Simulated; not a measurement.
# Sn2DyRu, PBE: a self-consistent calculation at fixed positions

Program: an electronic-structure code (development build), plane waves with its own PAW datasets. The cell is a known structure type with other elements put in, then strained and with its atoms displaced. It was generated, and needn't be a real material.

## Input

Lengths are in Å, energies in eV and positions fractional. Keys for the starting density, mixing and convergence are left out.

```yaml
crystal:
  lattice:
    - [0.059491, 3.543747, 3.504789]
    - [3.540594, 0.017863, 3.546417]
    - [3.521438, 3.566219, 0.037019]
  atoms:
    - { symbol: Sn, position: [0.183342, 0.199565, 0.336367] }
    - { symbol: Sn, position: [0.705707, 0.787929, 0.714936] }
    - { symbol: Dy, position: [0.00583, 0.05083, 0.997919] }
    - { symbol: Ru, position: [0.465167, 0.497775, 0.541923] }
kpoints:
  mp_grid: { grid: [5, 5, 5], shift: [0.5, 0.0, 0.0] }
magnetization:
  spin_polarized: false
scf:
  occupations: { method: fermi_dirac }
  lower_state_search: "off"
hamiltonian:
  pseudopotentials: { kind: paw }
  xc: pbe
basis:
  ecutwfc: 420
```

## Result

- Free energy: -28528.9943 eV per cell, -7132.2486 eV per atom (its zero depends on the PAW datasets)
- Energy extrapolated to zero smearing: -28528.6083 eV per cell
- Valence electrons: 64
- k-points at the start of the run: 63
- Spin: not polarised

Electrons near each atom are the smooth valence density's integral over a sphere (radii in Å: Sn 1.40, Dy 1.40, Ru 1.40). The spheres may overlap, only waves up to 11 Å⁻¹ are summed, and the values aren't ionic charges.

| Atom | Electrons |
|---|---|
| Sn 1 | 12.38 |
| Sn 2 | 12.36 |
| Dy 3 | 18.15 |
| Ru 4 | 14.88 |

Long-wave Fourier components of the smooth valence density, as its integral over the cell times exp(-iG·r), in electrons:

| h k l | d, Å | Re | Im |
|---|---|---|---|
| 1 1 1 | 4.106 | 2.86 | -4.66 |
| 0 1 0 | 4.079 | 7.86 | -4.76 |
| 0 0 1 | 4.048 | -3.90 | 4.58 |
| 1 0 0 | 4.014 | 4.68 | -2.73 |
| 1 0 1 | 3.546 | 7.80 | -4.15 |
| 1 1 0 | 3.506 | 7.78 | -9.01 |
| 0 1 1 | 3.500 | 5.82 | -4.71 |
| 1 2 1 | 2.506 | 29.4 | -3.42 |
| 1 1 2 | 2.506 | 30.4 | -5.01 |
| 0 1 -1 | 2.495 | 28.4 | 0.75 |
| 2 1 1 | 2.491 | 29.3 | 4.80 |
| 1 -1 0 | 2.477 | 30.7 | 8.63 |
| 1 0 -1 | 2.450 | 28.0 | 8.89 |
| 2 1 2 | 2.144 | -1.16 | -4.39 |

This state isn't known to be the ground state.
